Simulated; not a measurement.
# O4I2Bi2Ba2, r2SCAN +U: a self-consistent calculation at fixed positions

Program: an electronic-structure code (development build), plane waves with its own PAW datasets. The cell is strained, with displaced atoms. It was generated, and needn't be a real material.

## Input

Lengths are in Å, energies in eV and positions fractional. Keys for the starting density, mixing and convergence are left out.

```yaml
crystal:
  lattice:
    - [6.201094, -0.093321, 0.035369]
    - [3.208709, -7.274811, -0.09838]
    - [-0.034035, -0.096365, -5.772574]
  atoms:
    - { symbol: O, position: [0.295597, 0.997096, 0.018479] }
    - { symbol: O, position: [0.739795, 0.003257, 0.481007] }
    - { symbol: O, position: [0.74866, 0.001543, 0.993405] }
    - { symbol: O, position: [0.250959, 0.990773, 0.5243] }
    - { symbol: I, position: [0.743378, 0.514645, 0.762879] }
    - { symbol: I, position: [0.232638, 0.508617, 0.259265] }
    - { symbol: Bi, position: [0.059819, 0.867237, 0.784911] }
    - { symbol: Bi, position: [0.964431, 0.128522, 0.226636] }
    - { symbol: Ba, position: [0.41128, 0.205234, 0.77215] }
    - { symbol: Ba, position: [0.626808, 0.803671, 0.254703] }
kpoints:
  mp_grid: { grid: [3, 3, 3], shift: [0.5, 0.5, 0.0] }
magnetization:
  spin_polarized: false
scf:
  occupations: { method: fermi_dirac }
  lower_state_search: "off"
hamiltonian:
  pseudopotentials: { kind: paw }
  xc: r2scan
  hubbard:
    projectors: all-electron-ortho-atomic
    sites: [{ species: I, l: p, u_eff: 3.52 }]
basis:
  ecutwfc: 500
```

## Result

- Free energy: -54087.6962 eV per cell, -5408.7696 eV per atom (its zero depends on the PAW datasets)
- Energy extrapolated to zero smearing: -54087.6962 eV per cell
- Valence electrons: 108
- k-points at the start of the run: 14
- Spin: not polarised

Electrons near each atom are the smooth valence density's integral over a sphere (radii in Å: O 0.95, I 1.40, Bi 1.40, Ba 1.40). The spheres may overlap, only waves up to 11 Å⁻¹ are summed, and the values aren't ionic charges.

| Atom | Electrons |
|---|---|
| O 1 | 5.65 |
| O 2 | 5.59 |
| O 3 | 5.69 |
| O 4 | 5.57 |
| I 5 | 15.20 |
| I 6 | 15.20 |
| Bi 7 | 12.58 |
| Bi 8 | 12.56 |
| Ba 9 | 7.42 |
| Ba 10 | 7.48 |

Eigenvalues of the Hubbard occupation matrices (for one spin):

- I 5 5p: 0.95 0.96 0.96
- I 6 5p: 0.95 0.96 0.97

Long-wave Fourier components of the smooth valence density, as the integral over the cell of the density times exp(-iG·r), in electrons:

| h k l | d, Å | Re | Im |
|---|---|---|---|
| 0 1 0 | 7.223 | 15.0 | 2.66 |
| 0 0 1 | 5.770 | 5.42 | -0.51 |
| 1 1 0 | 5.760 | 6.04 | 0.61 |
| 1 0 0 | 5.635 | 10.7 | -0.10 |
| 0 1 1 | 4.582 | -2.21 | -1.27 |
| 0 1 -1 | 4.437 | 7.20 | 0.35 |
| 1 0 -1 | 4.081 | 13.7 | 3.98 |
| 1 1 1 | 4.080 | 11.6 | 0.82 |
| 1 1 -1 | 4.073 | -8.89 | -2.61 |
| 1 0 1 | 3.984 | -10.3 | -1.99 |
| 1 2 0 | 3.860 | 8.02 | -0.64 |
| 1 -1 0 | 3.748 | 8.87 | -0.85 |
| 0 2 0 | 3.611 | 34.4 | -2.58 |
| 1 2 1 | 3.236 | -45.1 | 6.58 |

This state isn't known to be the ground state.
